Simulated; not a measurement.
# Te4CdAl2, PBE: a self-consistent calculation at fixed positions

Program: an electronic-structure code (development build), plane waves with its own PAW datasets. The cell matches entry 1537370 of the Crystallography Open Database, at 1.041 times its volume per atom.

## Input

Lengths are in Å, energies in eV and positions fractional. Keys for the starting density, mixing and convergence are left out.

```yaml
crystal:
  lattice:
    - [0.0, 6.091378, 0.0]
    - [6.091378, 0.0, 0.0]
    - [3.045689, 3.045689, -6.186635]
  atoms:
    - { symbol: Te, position: [0.375, 0.375, 0.75] }
    - { symbol: Te, position: [0.625, 0.125, 0.25] }
    - { symbol: Te, position: [0.875, 0.875, 0.75] }
    - { symbol: Te, position: [0.125, 0.625, 0.25] }
    - { symbol: Cd, position: [0.0, 0.0, 0.0] }
    - { symbol: Al, position: [0.75, 0.25, 0.5] }
    - { symbol: Al, position: [0.5, 0.5, 0.0] }
kpoints:
  mp_grid: { grid: [4, 4, 3], shift: [0.0, 0.0, 0.0] }
magnetization:
  spin_polarized: false
scf:
  occupations: { method: fermi_dirac }
  lower_state_search: "off"
hamiltonian:
  pseudopotentials: { kind: paw }
  xc: pbe
basis:
  ecutwfc: 420
```

## Result

- Free energy: -37251.9140 eV per cell, -5321.7020 eV per atom (its zero depends on the PAW datasets)
- Energy extrapolated to zero smearing: -37251.9140 eV per cell
- Valence electrons: 90
- k-points at the start of the run: 26
- Spin: not polarised

Electrons near each atom are the smooth valence density's integral over a sphere (radii in Å: Te 1.40, Cd 1.40, Al 1.40). The spheres may overlap, only waves up to 11 Å⁻¹ are summed, and the values aren't ionic charges.

| Atom | Electrons |
|---|---|
| Te 1 | 14.23 |
| Te 2 | 14.23 |
| Te 3 | 14.23 |
| Te 4 | 14.23 |
| Cd 5 | 18.96 |
| Al 6 | 2.03 |
| Al 7 | 2.02 |

Long-wave Fourier components of the smooth valence density, as its integral over the cell times exp(-iG·r), in electrons:

| h k l | d, Å | Re | Im |
|---|---|---|---|
| 0 0 1 | 6.187 | 17.9 | 0.00 |
| 0 1 0 | 5.465 | 15.7 | -1.67 |
| 0 1 1 | 5.465 | 15.7 | 1.67 |
| 1 0 0 | 5.465 | 15.7 | 1.67 |
| 1 0 1 | 5.465 | 15.7 | -1.67 |
| 1 1 1 | 4.307 | 16.0 | 0.00 |
| 1 -1 0 | 4.307 | 16.0 | 0.00 |
| 1 1 0 | 3.535 | 16.5 | 42.9 |
| 1 1 2 | 3.535 | 16.5 | -42.9 |
| 1 -1 1 | 3.535 | 16.5 | 42.9 |
| 1 -1 -1 | 3.535 | 16.5 | -42.9 |
| 0 1 2 | 3.415 | 13.9 | -0.58 |
| 0 1 -1 | 3.415 | 13.9 | 0.58 |
| 1 0 2 | 3.415 | 13.9 | 0.58 |

This state isn't known to be the ground state.
